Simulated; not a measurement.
# Pb2Ag2Br2OCl, PBE: a self-consistent calculation at fixed positions

Program: an electronic-structure code (development build), plane waves with its own PAW datasets. The cell is a crystal's, with a point defect. It was generated, and needn't be a real material.

## Input

Lengths are in Å, energies in eV and positions fractional. Keys for the starting density, mixing and convergence are left out.

```yaml
crystal:
  lattice:
    - [4.242059, -0.000652, -0.008222]
    - [-0.000652, 4.208979, 0.025723]
    - [-0.022862, 0.071527, 11.743766]
  atoms:
    - { symbol: Pb, position: [0.231129, 0.273528, 0.892873] }
    - { symbol: Pb, position: [0.738659, 0.740595, 0.099136] }
    - { symbol: Ag, position: [0.243888, 0.291927, 0.352236] }
    - { symbol: Ag, position: [0.73512, 0.733268, 0.661191] }
    - { symbol: Br, position: [0.242737, 0.236613, 0.601465] }
    - { symbol: Br, position: [0.741755, 0.746713, 0.408296] }
    - { symbol: O, position: [0.79089, 0.284364, 0.997771] }
    - { symbol: Cl, position: [0.268104, 0.727759, 0.995431] }
kpoints:
  mp_grid: { grid: [4, 4, 2], shift: [0.5, 0.5, 0.0] }
magnetization:
  spin_polarized: false
scf:
  occupations: { method: fermi_dirac }
  lower_state_search: "off"
hamiltonian:
  pseudopotentials: { kind: paw }
  xc: pbe
total_charge: 1
basis:
  ecutwfc: 420
```

## Result

- Free energy: -46212.6791 eV per cell, -5776.5849 eV per atom (its zero depends on the PAW datasets)
- Energy extrapolated to zero smearing: -46212.6784 eV per cell
- Valence electrons: 92
- k-points at the start of the run: 16
- Spin: not polarised

Electrons near each atom are the smooth valence density's integral over a sphere (radii in Å: Pb 1.40, Ag 1.40, Br 1.40, O 0.95, Cl 1.28). The spheres may overlap, only waves up to 11 Å⁻¹ are summed, and the values aren't ionic charges.

| Atom | Electrons |
|---|---|
| Pb 1 | 12.08 |
| Pb 2 | 12.03 |
| Ag 3 | 17.72 |
| Ag 4 | 17.71 |
| Br 5 | 5.92 |
| Br 6 | 5.93 |
| O 7 | 5.58 |
| Cl 8 | 6.60 |

Long-wave Fourier components of the smooth valence density, as its integral over the cell times exp(-iG·r), in electrons:

| h k l | d, Å | Re | Im |
|---|---|---|---|
| 0 0 1 | 11.743 | 1.93 | 2.01 |
| 0 0 2 | 5.872 | 9.38 | 1.61 |
| 1 0 0 | 4.242 | 0.36 | 0.31 |
| 0 1 0 | 4.209 | -9.06 | 0.13 |
| 1 0 -1 | 3.995 | 9.57 | 2.00 |
| 1 0 1 | 3.985 | -6.53 | 1.28 |
| 0 1 1 | 3.977 | -8.12 | 1.92 |
| 0 1 -1 | 3.947 | 7.46 | -1.01 |
| 0 0 3 | 3.914 | 33.6 | -3.72 |
| 1 0 -2 | 3.445 | -34.1 | -3.08 |
| 0 1 2 | 3.441 | 34.2 | -5.05 |
| 1 0 2 | 3.432 | 36.4 | 2.56 |
| 0 1 -2 | 3.401 | -34.8 | 1.54 |
| 1 -1 0 | 2.988 | 37.0 | 6.70 |

This state isn't known to be the ground state.
